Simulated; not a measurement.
# Li3GdBi2, r2SCANh: a self-consistent calculation at fixed positions

Program: an electronic-structure code (development build), plane waves with its own PAW datasets. The cell is strained, with displaced atoms. It was generated, and needn't be a real material.

## Input

Lengths are in Å, energies in eV and positions fractional. Keys for the starting density, mixing and convergence are left out.

```yaml
crystal:
  lattice:
    - [4.453953, 0.093892, 0.090941]
    - [-2.145663, 3.849623, -0.001614]
    - [0.144283, 0.080344, 7.152147]
  atoms:
    - { symbol: Li, position: [0.270711, 0.613263, 0.613247] }
    - { symbol: Li, position: [0.677448, 0.334491, 0.400198] }
    - { symbol: Li, position: [0.021705, 0.984979, 0.51734] }
    - { symbol: Gd, position: [0.982889, 0.968594, 0.005169], spin: 7.0 }
    - { symbol: Bi, position: [0.386187, 0.669385, 0.256847] }
    - { symbol: Bi, position: [0.691095, 0.355087, 0.737652] }
kpoints:
  mp_grid: { grid: [3, 3, 2], shift: [0, 0, 0] }
magnetization:
  spin_polarized: true
scf:
  occupations: { method: gaussian, width: 0.0133 }
hamiltonian:
  pseudopotentials: { kind: paw }
  xc: r2scanh
basis:
  ecutwfc: 500
```

## Result

The hybrid ran on the mesh above. Its free energy and density were then corrected to a 5×5×3 mesh, by adding the change that an r2SCAN run showed between the two meshes.

- Free energy: -34784.8190 eV per cell, -5797.4698 eV per atom (its zero depends on the PAW datasets)
- Valence electrons: 57
- k-points at the start of the run: 10
- Spin: collinear
- Total spin moment of the cell: about 7.0 μB

Electrons near each atom are the smooth valence density's integral over a sphere (radii in Å: Li 1.40, Gd 1.40, Bi 1.40). The spheres may overlap, only waves up to 11 Å⁻¹ are summed, and the values aren't ionic charges. The spin moments are the program's own, from other spheres that don't overlap.

| Atom | Electrons | Spin moment, μB |
|---|---|---|
| Li 1 | 3.11 | -0.01 |
| Li 2 | 3.08 | -0.01 |
| Li 3 | 2.68 | -0.01 |
| Gd 4 | 15.61 | 7.05 |
| Bi 5 | 13.17 | -0.03 |
| Bi 6 | 13.19 | -0.02 |

Long-wave Fourier components of the smooth valence density, as its integral over the cell times exp(-iG·r), in electrons:

| h k l | d, Å | Re | Im |
|---|---|---|---|
| 0 0 1 | 7.146 | 7.49 | -0.08 |
| 1 0 0 | 3.933 | 1.94 | 3.72 |
| 0 1 0 | 3.893 | 0.47 | 3.06 |
| 1 -1 0 | 3.796 | 4.75 | -0.38 |
| 0 0 2 | 3.573 | -4.08 | -1.94 |
| 1 0 1 | 3.515 | -1.24 | 5.05 |
| 0 1 1 | 3.450 | 25.4 | 0.99 |
| 0 1 -1 | 3.389 | -1.38 | 4.38 |
| 1 -1 1 | 3.386 | 26.1 | -3.25 |
| 1 0 -1 | 3.381 | 22.6 | -2.63 |
| 1 -1 -1 | 3.320 | -2.75 | 2.68 |
| 1 0 2 | 2.707 | 16.7 | -2.40 |
| 0 1 2 | 2.661 | 19.0 | 0.90 |
| 1 -1 2 | 2.633 | 16.3 | -2.80 |

This state isn't known to be the ground state.
